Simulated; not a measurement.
# B2OK2Bi2, r2SCAN: a self-consistent calculation at fixed positions

Program: an electronic-structure code (development build), plane waves with its own PAW datasets. The cell is a known structure type with other elements put in, at an estimated volume. It was generated, and needn't be a real material.

## Input

Lengths are in Å, energies in eV and positions fractional. Keys for the starting density, mixing and convergence are left out.

```yaml
crystal:
  lattice:
    - [2.755179, 4.772107, 0.0]
    - [-2.755179, 4.772107, 0.0]
    - [0.0, 0.0, 7.428706]
  atoms:
    - { symbol: B, position: [0.0, 0.0, 0.28] }
    - { symbol: B, position: [0.0, 0.0, 0.72] }
    - { symbol: O, position: [0.0, 0.0, 0.5] }
    - { symbol: K, position: [0.3333, 0.3334, 0.5] }
    - { symbol: K, position: [0.6667, 0.6666, 0.5] }
    - { symbol: Bi, position: [0.3333, 0.3334, 0.0] }
    - { symbol: Bi, position: [0.6667, 0.6666, 0.0] }
kpoints:
  mp_grid: { grid: [4, 4, 3], shift: [0.0, 0.0, 0.0] }
magnetization:
  spin_polarized: false
scf:
  occupations: { method: fermi_dirac }
  lower_state_search: "off"
hamiltonian:
  pseudopotentials: { kind: paw }
  xc: r2scan
basis:
  ecutwfc: 500
```

## Result

- Free energy: -28783.1778 eV per cell, -4111.8825 eV per atom (its zero depends on the PAW datasets)
- Energy extrapolated to zero smearing: -28783.1046 eV per cell
- Valence electrons: 60
- k-points at the start of the run: 14
- Spin: not polarised

Electrons near each atom are the smooth valence density's integral over a sphere (radii in Å: B 1.15, O 0.95, K 1.40, Bi 1.40). The spheres may overlap, only waves up to 11 Å⁻¹ are summed, and the values aren't ionic charges.

| Atom | Electrons |
|---|---|
| B 1 | 2.33 |
| B 2 | 2.33 |
| O 3 | 5.68 |
| K 4 | 7.82 |
| K 5 | 7.82 |
| Bi 6 | 12.75 |
| Bi 7 | 12.75 |

Long-wave Fourier components of the smooth valence density, as its integral over the cell times exp(-iG·r), in electrons:

| h k l | d, Å | Re | Im |
|---|---|---|---|
| 0 0 1 | 7.429 | 4.45 | 0.00 |
| 0 1 0 | 4.772 | -8.48 | 0.00 |
| 1 1 0 | 4.772 | -8.45 | 0.00 |
| 1 0 0 | 4.772 | -8.45 | 0.00 |
| 0 1 1 | 4.015 | -9.68 | 0.00 |
| 0 1 -1 | 4.015 | -9.68 | 0.00 |
| 1 1 1 | 4.015 | -9.68 | 0.00 |
| 1 1 -1 | 4.015 | -9.68 | 0.00 |
| 1 0 1 | 4.015 | -9.68 | 0.00 |
| 1 0 -1 | 4.015 | -9.68 | 0.00 |
| 0 0 2 | 3.714 | 32.3 | 0.00 |
| 0 1 2 | 2.931 | -10.3 | 0.00 |
| 0 1 -2 | 2.931 | -10.3 | 0.00 |
| 1 0 2 | 2.931 | -10.3 | 0.00 |

This state isn't known to be the ground state.
